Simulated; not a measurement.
# Ba2HS6Fe, r2SCAN +U: a self-consistent calculation at fixed positions

Program: an electronic-structure code (development build), plane waves with its own PAW datasets. The cell is a known structure type with other elements put in, at an estimated volume. It was generated, and needn't be a real material.

## Input

Lengths are in Å, energies in eV and positions fractional. Keys for the starting density, mixing and convergence are left out.

```yaml
crystal:
  lattice:
    - [0.0, 4.56614349, 4.56614349]
    - [4.56614349, 0.0, 4.56614349]
    - [4.56614349, 4.56614349, 0.0]
  atoms:
    - { symbol: Ba, position: [0.25, 0.25, 0.25] }
    - { symbol: Ba, position: [0.75, 0.75, 0.75] }
    - { symbol: H, position: [0.0, 0.0, 0.0] }
    - { symbol: S, position: [0.7682, 0.2318, 0.2318] }
    - { symbol: S, position: [0.2318, 0.7682, 0.2318] }
    - { symbol: S, position: [0.2318, 0.7682, 0.7682] }
    - { symbol: S, position: [0.7682, 0.2318, 0.7682] }
    - { symbol: S, position: [0.2318, 0.2318, 0.7682] }
    - { symbol: S, position: [0.7682, 0.7682, 0.2318] }
    - { symbol: Fe, position: [0.5, 0.5, 0.5] }
kpoints:
  mp_grid: { grid: [4, 4, 4], shift: [0.0, 0.0, 0.0] }
magnetization:
  spin_polarized: false
scf:
  occupations: { method: fermi_dirac, width: 0.0485 }
  lower_state_search: "off"
hamiltonian:
  pseudopotentials: { kind: paw }
  xc: r2scan
  hubbard:
    projectors: all-electron-ortho-atomic
    sites: [{ species: Fe, l: d, u: 7.12, j: 0.8 }]
basis:
  ecutwfc: 500
```

## Result

- Free energy: -21865.7148 eV per cell, -2186.5715 eV per atom (its zero depends on the PAW datasets)
- Energy extrapolated to zero smearing: -21865.6692 eV per cell
- Valence electrons: 73
- k-points at the start of the run: 8
- Spin: not polarised

Electrons near each atom are the smooth valence density's integral over a sphere (radii in Å: Ba 1.40, H 0.66, S 1.32, Fe 1.40). The spheres may overlap, only waves up to 11 Å⁻¹ are summed, and the values aren't ionic charges.

| Atom | Electrons |
|---|---|
| Ba 1 | 7.38 |
| Ba 2 | 7.38 |
| H 3 | 0.43 |
| S 4 | 5.20 |
| S 5 | 5.20 |
| S 6 | 5.20 |
| S 7 | 5.20 |
| S 8 | 5.20 |
| S 9 | 5.20 |
| Fe 10 | 15.52 |

Eigenvalues of the Hubbard occupation matrices (for one spin):

- Fe 10 3d: 0.19 0.19 0.98 0.98 0.98

Long-wave Fourier components of the smooth valence density, as its integral over the cell times exp(-iG·r), in electrons:

| h k l | d, Å | Re | Im |
|---|---|---|---|
| 0 0 1 | 5.272 | -10.2 | 0.00 |
| 0 1 0 | 5.272 | -10.2 | 0.00 |
| 1 0 0 | 5.272 | -10.2 | 0.00 |
| 1 1 1 | 5.272 | -10.2 | 0.00 |
| 0 1 1 | 4.566 | 11.0 | 0.00 |
| 1 0 1 | 4.566 | 11.0 | 0.00 |
| 1 1 0 | 4.566 | 11.0 | 0.00 |
| 1 2 1 | 3.229 | 14.5 | 0.00 |
| 2 1 1 | 3.229 | 14.5 | 0.00 |
| 0 1 -1 | 3.229 | 14.5 | 0.00 |
| 1 0 -1 | 3.229 | 14.5 | 0.00 |
| 1 1 2 | 3.229 | 14.5 | 0.00 |
| 1 -1 0 | 3.229 | 14.5 | 0.00 |
| 0 1 2 | 2.753 | -10.8 | 0.00 |

This state isn't known to be the ground state.
